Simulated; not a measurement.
# Pd2Mg2, PBE: a self-consistent calculation at fixed positions

Program: an electronic-structure code (development build), plane waves with its own PAW datasets. The cell is a known structure type with other elements put in, at an estimated volume. It was generated, and needn't be a real material.

## Input

Lengths are in Å, energies in eV and positions fractional. Keys for the starting density, mixing and convergence are left out.

```yaml
crystal:
  lattice:
    - [3.251869, 0.0, 0.0]
    - [0.0, 3.251869, 0.0]
    - [0.0, 0.0, 6.503738]
  atoms:
    - { symbol: Pd, position: [0.0, 0.0, 0.0] }
    - { symbol: Pd, position: [0.0, 0.0, 0.5] }
    - { symbol: Mg, position: [0.5, 0.5, 0.25] }
    - { symbol: Mg, position: [0.5, 0.5, 0.75] }
kpoints:
  mp_grid: { grid: [6, 6, 3], shift: [0.5, 0.5, 0.5] }
magnetization:
  spin_polarized: true
  magnetic_field: -2.22
scf:
  occupations: { method: gaussian, width: 0.2434 }
hamiltonian:
  pseudopotentials: { kind: paw }
  xc: pbe
basis:
  ecutwfc: 420
```

## Result

- Free energy: -17796.1399 eV per cell, -4449.0350 eV per atom (its zero depends on the PAW datasets)
- Energy extrapolated to zero smearing: -17796.1104 eV per cell
- Valence electrons: 56
- k-points at the start of the run: 12
- Spin: collinear, with every site's spin moment under 0.01 μB

Electrons near each atom are the smooth valence density's integral over a sphere (radii in Å: Pd 1.40, Mg 1.40). The spheres may overlap, only waves up to 11 Å⁻¹ are summed, and the values aren't ionic charges.

| Atom | Electrons |
|---|---|
| Pd 1 | 17.24 |
| Pd 2 | 17.24 |
| Mg 3 | 9.05 |
| Mg 4 | 9.05 |

Long-wave Fourier components of the smooth valence density, as its integral over the cell times exp(-iG·r), in electrons:

| h k l | d, Å | Re | Im |
|---|---|---|---|
| 0 0 2 | 3.252 | 10.1 | 0.00 |
| 0 1 0 | 3.252 | 10.1 | 0.00 |
| 1 0 0 | 3.252 | 10.1 | 0.00 |
| 0 1 2 | 2.299 | 30.3 | 0.00 |
| 0 1 -2 | 2.299 | 30.3 | 0.00 |
| 1 0 2 | 2.299 | 30.3 | 0.00 |
| 1 0 -2 | 2.299 | 30.3 | 0.00 |
| 1 1 0 | 2.299 | 30.3 | 0.00 |
| 1 -1 0 | 2.299 | 30.3 | 0.00 |
| 1 1 2 | 1.877 | 2.31 | 0.00 |
| 1 1 -2 | 1.877 | 2.31 | 0.00 |
| 1 -1 2 | 1.877 | 2.31 | 0.00 |
| 1 -1 -2 | 1.877 | 2.31 | 0.00 |
| 0 0 4 | 1.626 | 20.1 | 0.00 |

This state isn't known to be the ground state.
